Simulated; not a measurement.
# Sr2B4Ir4, revPBE: a self-consistent calculation at fixed positions

Program: an electronic-structure code (development build), plane waves with its own PAW datasets. The cell is strained, with displaced atoms. It was generated, and needn't be a real material.

## Input

Lengths are in Å, energies in eV and positions fractional. Keys for the starting density, mixing and convergence are left out.

```yaml
crystal:
  lattice:
    - [0.013751, 4.791068, 3.077634]
    - [-0.003588, -4.771925, 3.047764]
    - [5.208843, 0.000314, -3.053658]
  atoms:
    - { symbol: Sr, position: [0.007812, 0.007219, 0.996625] }
    - { symbol: Sr, position: [0.750897, 0.252906, 0.496189] }
    - { symbol: B, position: [0.315726, 0.675841, 0.995962] }
    - { symbol: B, position: [0.674663, 0.316281, 0.997354] }
    - { symbol: B, position: [0.430993, 0.575763, 0.495508] }
    - { symbol: B, position: [0.067675, 0.924062, 0.497528] }
    - { symbol: Ir, position: [0.367355, 0.370593, 0.737852] }
    - { symbol: Ir, position: [0.625359, 0.628873, 0.255702] }
    - { symbol: Ir, position: [0.376718, 0.87255, 0.754827] }
    - { symbol: Ir, position: [0.120861, 0.626239, 0.242975] }
kpoints:
  mp_grid: { grid: [4, 4, 4], shift: [0.0, 0.0, 0.0] }
magnetization:
  spin_polarized: false
scf:
  occupations: { method: fermi_dirac }
  lower_state_search: "off"
hamiltonian:
  pseudopotentials: { kind: paw }
  xc: revpbe
basis:
  ecutwfc: 420
```

## Result

- Free energy: -55510.5152 eV per cell, -5551.0515 eV per atom (its zero depends on the PAW datasets)
- Energy extrapolated to zero smearing: -55510.4832 eV per cell
- Valence electrons: 100
- k-points at the start of the run: 36
- Spin: not polarised

Electrons near each atom are the smooth valence density's integral over a sphere (radii in Å: Sr 1.40, B 1.15, Ir 1.40). The spheres may overlap, only waves up to 11 Å⁻¹ are summed, and the values aren't ionic charges.

| Atom | Electrons |
|---|---|
| Sr 1 | 8.13 |
| Sr 2 | 8.14 |
| B 3 | 3.16 |
| B 4 | 3.08 |
| B 5 | 3.18 |
| B 6 | 3.14 |
| Ir 7 | 16.35 |
| Ir 8 | 16.39 |
| Ir 9 | 16.40 |
| Ir 10 | 16.38 |

Long-wave Fourier components of the smooth valence density, as its integral over the cell times exp(-iG·r), in electrons:

| h k l | d, Å | Re | Im |
|---|---|---|---|
| 0 0 1 | 5.214 | -0.53 | -0.05 |
| 1 -1 0 | 4.781 | -0.06 | 0.35 |
| 1 0 0 | 4.643 | -13.3 | -14.4 |
| 1 0 -1 | 4.625 | -13.6 | 12.9 |
| 0 1 0 | 4.614 | -13.6 | 13.9 |
| 0 1 -1 | 4.611 | -13.1 | -13.2 |
| 1 -1 1 | 3.530 | 3.76 | 0.12 |
| 1 -1 -1 | 3.518 | 5.08 | -0.13 |
| 1 1 -1 | 3.063 | -0.02 | -0.17 |
| 1 0 1 | 2.892 | 18.2 | -17.2 |
| 0 1 1 | 2.881 | 17.7 | 17.3 |
| 0 1 -2 | 2.879 | 17.5 | -18.7 |
| 1 0 -2 | 2.879 | 18.2 | 17.0 |
| 2 -1 0 | 2.739 | -6.20 | 5.08 |

This state isn't known to be the ground state.
